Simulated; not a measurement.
# CNH3, PBE0: a self-consistent calculation at fixed positions

Program: an electronic-structure code (development build), plane waves with its own PAW datasets. The system is an isolated atom, molecule or cluster in a periodic box.

## Input

Lengths are in Å, energies in eV and positions fractional. Keys for the starting density, mixing and convergence are left out.

```yaml
crystal:
  lattice:
    - [11.926014, 0.0, 0.0]
    - [0.0, 11.991813, 0.0]
    - [0.0, 0.0, 11.215508]
  atoms:
    - { symbol: C, position: [0.524372508, 0.522346437, 0.502237322] }
    - { symbol: "N", position: [0.419425358, 0.473953328, 0.492196157] }
    - { symbol: H, position: [0.58797639, 0.485712523, 0.45764356] }
    - { symbol: H, position: [0.528057696, 0.590237172, 0.561874554] }
    - { symbol: H, position: [0.41202361, 0.409762828, 0.438125446] }
kpoints:
  mp_grid: { grid: [1, 1, 1], shift: [0, 0, 0] }
magnetization:
  spin_polarized: false
scf:
  occupations: { method: fermi_dirac }
hamiltonian:
  pseudopotentials: { kind: paw }
  xc: pbe0
basis:
  ecutwfc: 420
```

## Result

- Free energy: -681.5815 eV per cell, -136.3163 eV per atom (its zero depends on the PAW datasets)
- Valence electrons: 12
- k-points at the start of the run: 1
- Spin: not polarised

Electrons near each atom are the smooth valence density's integral over a sphere (radii in Å: C 1.06, N 1.02, H 0.66). The spheres may overlap, only waves up to 11 Å⁻¹ are summed, and the values aren't ionic charges.

| Atom | Electrons |
|---|---|
| C 1 | 4.57 |
| N 2 | 5.20 |
| H 3 | 0.98 |
| H 4 | 0.92 |
| H 5 | 1.03 |

Long-wave Fourier components of the smooth valence density, as its integral over the cell times exp(-iG·r), in electrons:

| h k l | d, Å | Re | Im |
|---|---|---|---|
| 0 1 0 | 11.992 | -11.3 | -0.31 |
| 1 0 0 | 11.926 | -10.6 | -1.78 |
| 0 0 1 | 11.216 | -11.4 | -0.36 |
| 1 1 0 | 8.456 | 9.27 | 1.83 |
| 1 -1 0 | 8.456 | 10.7 | 1.51 |
| 0 1 1 | 8.191 | 10.4 | 0.66 |
| 0 1 -1 | 8.191 | 11.1 | -0.05 |
| 1 0 1 | 8.170 | 9.92 | 1.98 |
| 1 0 -1 | 8.170 | 10.3 | 1.44 |
| 1 1 1 | 6.752 | -8.36 | -1.99 |
| 1 1 -1 | 6.752 | -9.31 | -1.54 |
| 1 -1 1 | 6.752 | -10.4 | -1.76 |
| 1 -1 -1 | 6.752 | -10.0 | -1.13 |
| 0 2 0 | 5.996 | 9.36 | 0.60 |

This state isn't known to be the ground state.
